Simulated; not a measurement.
# Sb2Ni2Sn, r2SCAN: a self-consistent calculation at fixed positions

Program: an electronic-structure code (development build), plane waves with its own PAW datasets. The cell is a known structure type with other elements put in, then strained and with its atoms displaced. It was generated, and needn't be a real material.

## Input

Lengths are in Å, energies in eV and positions fractional. Keys for the starting density, mixing and convergence are left out.

```yaml
crystal:
  lattice:
    - [0.002403, 4.140958, 0.056935]
    - [4.22403, 0.002403, 0.04379]
    - [2.062819, 2.006154, -4.94228]
  atoms:
    - { symbol: Sb, position: [0.38619, 0.409175, 0.213268] }
    - { symbol: Sb, position: [0.607681, 0.625583, 0.788504] }
    - { symbol: Ni, position: [0.725324, 0.263352, 0.514869] }
    - { symbol: Ni, position: [0.274831, 0.732722, 0.50244] }
    - { symbol: Sn, position: [0.042155, 0.994166, 0.984128] }
kpoints:
  mp_grid: { grid: [5, 5, 4], shift: [0.5, 0.0, 0.0] }
magnetization:
  spin_polarized: false
scf:
  occupations: { method: fermi_dirac }
  lower_state_search: "off"
hamiltonian:
  pseudopotentials: { kind: paw }
  xc: r2scan
basis:
  ecutwfc: 500
```

## Result

- Free energy: -30722.1148 eV per cell, -6144.4230 eV per atom (its zero depends on the PAW datasets)
- Energy extrapolated to zero smearing: -30722.0770 eV per cell
- Valence electrons: 80
- k-points at the start of the run: 51
- Spin: not polarised

Electrons near each atom are the smooth valence density's integral over a sphere (radii in Å: Sb 1.40, Ni 1.38, Sn 1.40). The spheres may overlap, only waves up to 11 Å⁻¹ are summed, and the values aren't ionic charges.

| Atom | Electrons |
|---|---|
| Sb 1 | 13.89 |
| Sb 2 | 13.95 |
| Ni 3 | 17.80 |
| Ni 4 | 17.82 |
| Sn 5 | 12.23 |

Long-wave Fourier components of the smooth valence density, as its integral over the cell times exp(-iG·r), in electrons:

| h k l | d, Å | Re | Im |
|---|---|---|---|
| 0 0 1 | 4.990 | -15.6 | 2.82 |
| 0 1 0 | 3.918 | -9.62 | 2.13 |
| 0 1 1 | 3.861 | -2.94 | 3.07 |
| 1 0 0 | 3.861 | -11.6 | -2.86 |
| 1 0 1 | 3.788 | -3.81 | -2.00 |
| 1 1 1 | 2.958 | -1.70 | -1.55 |
| 1 -1 0 | 2.955 | -1.22 | 0.25 |
| 0 1 -1 | 2.640 | 15.4 | -1.05 |
| 1 0 -1 | 2.628 | 18.6 | -2.11 |
| 0 1 2 | 2.588 | 8.73 | 1.32 |
| 1 1 0 | 2.583 | 35.1 | -1.55 |
| 1 0 2 | 2.560 | 11.0 | -0.20 |
| 1 -1 -1 | 2.548 | 33.7 | -1.25 |
| 1 -1 1 | 2.538 | 34.9 | -2.57 |

This state isn't known to be the ground state.
